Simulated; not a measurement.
# Ho4Au4Ge4, LDA: a self-consistent calculation at fixed positions

Program: an electronic-structure code (development build), plane waves with its own PAW datasets. The cell is strained, with displaced atoms. It was generated, and needn't be a real material.

## Input

Lengths are in Å, energies in eV and positions fractional. Keys for the starting density, mixing and convergence are left out.

```yaml
crystal:
  lattice:
    - [6.736084, 3.882961, -0.019004]
    - [-2.252298, 3.894976, 0.005422]
    - [-0.020071, -0.001299, 7.355393]
  atoms:
    - { symbol: Ho, position: [0.004842, 0.007022, 0.976626] }
    - { symbol: Ho, position: [0.490093, 0.482018, 0.942923] }
    - { symbol: Ho, position: [0.994065, 0.012535, 0.489564] }
    - { symbol: Ho, position: [0.477421, 0.506252, 0.443996] }
    - { symbol: Au, position: [0.165586, 0.464868, 0.245672] }
    - { symbol: Au, position: [0.685085, 0.005855, 0.235311] }
    - { symbol: Au, position: [0.329333, 0.026653, 0.721688] }
    - { symbol: Au, position: [0.841962, 0.519802, 0.695431] }
    - { symbol: Ge, position: [0.176867, 0.507951, 0.668297] }
    - { symbol: Ge, position: [0.672779, 0.038024, 0.655359] }
    - { symbol: Ge, position: [0.323075, 0.024545, 0.152094] }
    - { symbol: Ge, position: [0.834232, 0.493824, 0.14089] }
kpoints:
  mp_grid: { grid: [3, 4, 3], shift: [0.0, 0.0, 0.5] }
magnetization:
  spin_polarized: false
scf:
  occupations: { method: fermi_dirac }
  lower_state_search: "off"
hamiltonian:
  pseudopotentials: { kind: paw }
  xc: lda
basis:
  ecutwfc: 420
```

## Result

- Free energy: -112722.2002 eV per cell, -9393.5167 eV per atom (its zero depends on the PAW datasets)
- Energy extrapolated to zero smearing: -112720.8070 eV per cell
- Valence electrons: 216
- k-points at the start of the run: 19
- Spin: not polarised

Electrons near each atom are the smooth valence density's integral over a sphere (radii in Å: Ho 1.40, Au 1.40, Ge 1.40). The spheres may overlap, only waves up to 11 Å⁻¹ are summed, and the values aren't ionic charges.

| Atom | Electrons |
|---|---|
| Ho 1 | 18.96 |
| Ho 2 | 18.97 |
| Ho 3 | 19.03 |
| Ho 4 | 18.96 |
| Au 5 | 17.99 |
| Au 6 | 17.93 |
| Au 7 | 18.01 |
| Au 8 | 17.97 |
| Ge 9 | 13.12 |
| Ge 10 | 13.00 |
| Ge 11 | 13.04 |
| Ge 12 | 13.00 |

Long-wave Fourier components of the smooth valence density, as its integral over the cell times exp(-iG·r), in electrons:

| h k l | d, Å | Re | Im |
|---|---|---|---|
| 1 0 0 | 7.775 | 3.85 | -4.13 |
| 0 0 1 | 7.355 | -5.02 | 1.84 |
| 1 0 -1 | 5.356 | -2.42 | -1.10 |
| 1 0 1 | 5.330 | 0.61 | -1.40 |
| 0 1 0 | 4.499 | -0.08 | -12.3 |
| 1 -1 0 | 3.897 | 19.6 | 2.31 |
| 1 1 0 | 3.892 | 11.4 | 6.25 |
| 2 0 0 | 3.888 | 7.24 | 9.33 |
| 0 1 1 | 3.842 | -0.18 | -1.73 |
| 0 1 -1 | 3.834 | 4.02 | -2.37 |
| 0 0 2 | 3.678 | -12.3 | -30.1 |
| 1 -1 -1 | 3.450 | -16.2 | -15.5 |
| 2 0 -1 | 3.444 | 15.7 | 4.58 |
| 1 1 -1 | 3.441 | -9.97 | -16.0 |

This state isn't known to be the ground state.
